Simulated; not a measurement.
# Pd2LaAl3, a composed functional: a self-consistent calculation at fixed positions

Program: an electronic-structure code (development build), plane waves with its own PAW datasets. The cell is strained, with displaced atoms. It was generated, and needn't be a real material.

## Input

Lengths are in Å, energies in eV and positions fractional. Keys for the starting density, mixing and convergence are left out.

```yaml
crystal:
  lattice:
    - [5.413462, -0.047789, 0.059264]
    - [-2.748118, 4.921725, 0.023161]
    - [0.045476, 0.046778, 4.296278]
  atoms:
    - { symbol: Pd, position: [0.313616, 0.635434, 0.026628] }
    - { symbol: Pd, position: [0.618209, 0.297459, 0.990529] }
    - { symbol: La, position: [0.008384, 0.968583, 0.991778] }
    - { symbol: Al, position: [0.513575, 0.008601, 0.487026] }
    - { symbol: Al, position: [0.471669, 0.48595, 0.541404] }
    - { symbol: Al, position: [0.98965, 0.461307, 0.541249] }
kpoints:
  mp_grid: { grid: [2, 2, 3], shift: [0, 0, 0] }
magnetization:
  spin_polarized: false
scf:
  occupations: { method: fermi_dirac }
hamiltonian:
  pseudopotentials: { kind: paw }
  xc:
    exchange: pbe
    correlation: pbe
    exx: { coeff: 0.445, omega: 0.266 }
basis:
  ecutwfc: 420
```

## Result

The hybrid ran on the mesh above. Its free energy and density were then corrected to a 4×4×4 mesh, by adding the change that a PBE run showed between the two meshes.

- Free energy: -21832.8591 eV per cell, -3638.8098 eV per atom (its zero depends on the PAW datasets)
- Valence electrons: 56
- k-points at the start of the run: 8
- Spin: not polarised

Electrons near each atom are the smooth valence density's integral over a sphere (radii in Å: Pd 1.40, La 1.40, Al 1.40). The spheres may overlap, only waves up to 11 Å⁻¹ are summed, and the values aren't ionic charges.

| Atom | Electrons |
|---|---|
| Pd 1 | 17.51 |
| Pd 2 | 17.56 |
| La 3 | 8.14 |
| Al 4 | 2.17 |
| Al 5 | 2.25 |
| Al 6 | 2.21 |

Long-wave Fourier components of the smooth valence density, as the integral over the cell of the density times exp(-iG·r), in electrons:

| h k l | d, Å | Re | Im |
|---|---|---|---|
| 0 1 0 | 4.896 | -9.07 | -2.36 |
| 1 -1 0 | 4.772 | -7.85 | -1.27 |
| 1 0 0 | 4.702 | -11.5 | -4.10 |
| 0 0 1 | 4.295 | 31.2 | -0.62 |
| 0 1 1 | 3.264 | -4.42 | -0.54 |
| 1 0 1 | 3.219 | -11.2 | -2.60 |
| 1 -1 1 | 3.206 | -3.19 | -0.62 |
| 0 1 -1 | 3.194 | -9.02 | -2.46 |
| 1 -1 -1 | 3.179 | -8.26 | -2.29 |
| 1 0 -1 | 3.125 | -6.47 | -3.55 |
| 1 -2 0 | 2.817 | 24.4 | -6.27 |
| 1 1 0 | 2.774 | 22.8 | 9.55 |
| 2 -1 0 | 2.706 | 23.4 | 3.55 |
| 0 2 0 | 2.448 | -6.66 | -3.15 |

This state isn't known to be the ground state.
